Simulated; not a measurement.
# CoF6Pt, LDA +U: a self-consistent calculation at fixed positions

Program: an electronic-structure code (development build), plane waves with its own PAW datasets. The cell is a known structure type with other elements put in, at an estimated volume. It was generated, and needn't be a real material.

## Input

Lengths are in Å, energies in eV and positions fractional. Keys for the starting density, mixing and convergence are left out.

```yaml
crystal:
  lattice:
    - [4.772939, 0.0, 0.0]
    - [-0.457469, 4.750964, 0.0]
    - [-0.457469, -0.50363, 4.724196]
  atoms:
    - { symbol: Co, position: [0.5, 0.5, 0.5], spin: 3.0 }
    - { symbol: F, position: [0.6789, 0.8036, 0.0813] }
    - { symbol: F, position: [0.0813, 0.6789, 0.8036] }
    - { symbol: F, position: [0.8036, 0.0813, 0.6789] }
    - { symbol: F, position: [0.3211, 0.1964, 0.9187] }
    - { symbol: F, position: [0.9187, 0.3211, 0.1964] }
    - { symbol: F, position: [0.1964, 0.9187, 0.3211] }
    - { symbol: Pt, position: [0.0, 0.0, 0.0] }
kpoints:
  mp_grid: { grid: [4, 4, 4], shift: [0.0, 0.0, 0.0] }
magnetization:
  spin_polarized: true
scf:
  occupations: { method: cold, width: 0.1607 }
hamiltonian:
  pseudopotentials: { kind: paw }
  xc: lda
  hubbard:
    sites: [{ species: Co, l: d, u_eff: 5.04 }]
    projectors: all-electron-ortho-atomic
basis:
  ecutwfc: 420
```

## Result

- Free energy: -22058.8734 eV per cell, -2757.3592 eV per atom (its zero depends on the PAW datasets)
- Energy extrapolated to zero smearing: -22058.8841 eV per cell
- Valence electrons: 77
- k-points at the start of the run: 14
- Spin: collinear
- Total spin moment of the cell: about 3.0 μB

Electrons near each atom are the smooth valence density's integral over a sphere (radii in Å: Co 1.39, F 0.96, Pt 1.40). The spheres may overlap, only waves up to 11 Å⁻¹ are summed, and the values aren't ionic charges. The spin moments are the program's own, from other spheres that don't overlap.

| Atom | Electrons | Spin moment, μB |
|---|---|---|
| Co 1 | 15.28 | 2.56 |
| F 2 | 6.75 | 0.03 |
| F 3 | 6.75 | 0.03 |
| F 4 | 6.75 | 0.03 |
| F 5 | 6.75 | 0.03 |
| F 6 | 6.75 | 0.03 |
| F 7 | 6.75 | 0.03 |
| Pt 8 | 19.04 | 0.11 |

Eigenvalues of the Hubbard occupation matrices (spin up; spin down):

- Co 1 3d: 1.00 1.00 1.00 1.00 1.00; 0.01 0.01 0.37 1.00 1.00

Long-wave Fourier components of the smooth valence density, as its integral over the cell times exp(-iG·r), in electrons:

| h k l | d, Å | Re | Im |
|---|---|---|---|
| 0 1 0 | 4.724 | 9.44 | 0.00 |
| 0 0 1 | 4.724 | 9.44 | 0.00 |
| 1 0 0 | 4.724 | 9.44 | 0.00 |
| 0 1 -1 | 3.533 | 21.8 | 0.00 |
| 1 0 -1 | 3.533 | 21.8 | 0.00 |
| 1 -1 0 | 3.533 | 21.8 | 0.00 |
| 0 1 1 | 3.176 | 21.7 | 0.00 |
| 1 1 0 | 3.176 | 21.7 | 0.00 |
| 1 0 1 | 3.176 | 21.7 | 0.00 |
| 1 1 -1 | 2.829 | 2.38 | 0.00 |
| 1 -1 1 | 2.829 | 2.38 | 0.00 |
| 1 -1 -1 | 2.829 | 2.38 | 0.00 |
| 1 1 1 | 2.478 | -29.1 | 0.00 |
| 0 2 0 | 2.362 | 10.9 | 0.00 |

This state isn't known to be the ground state.
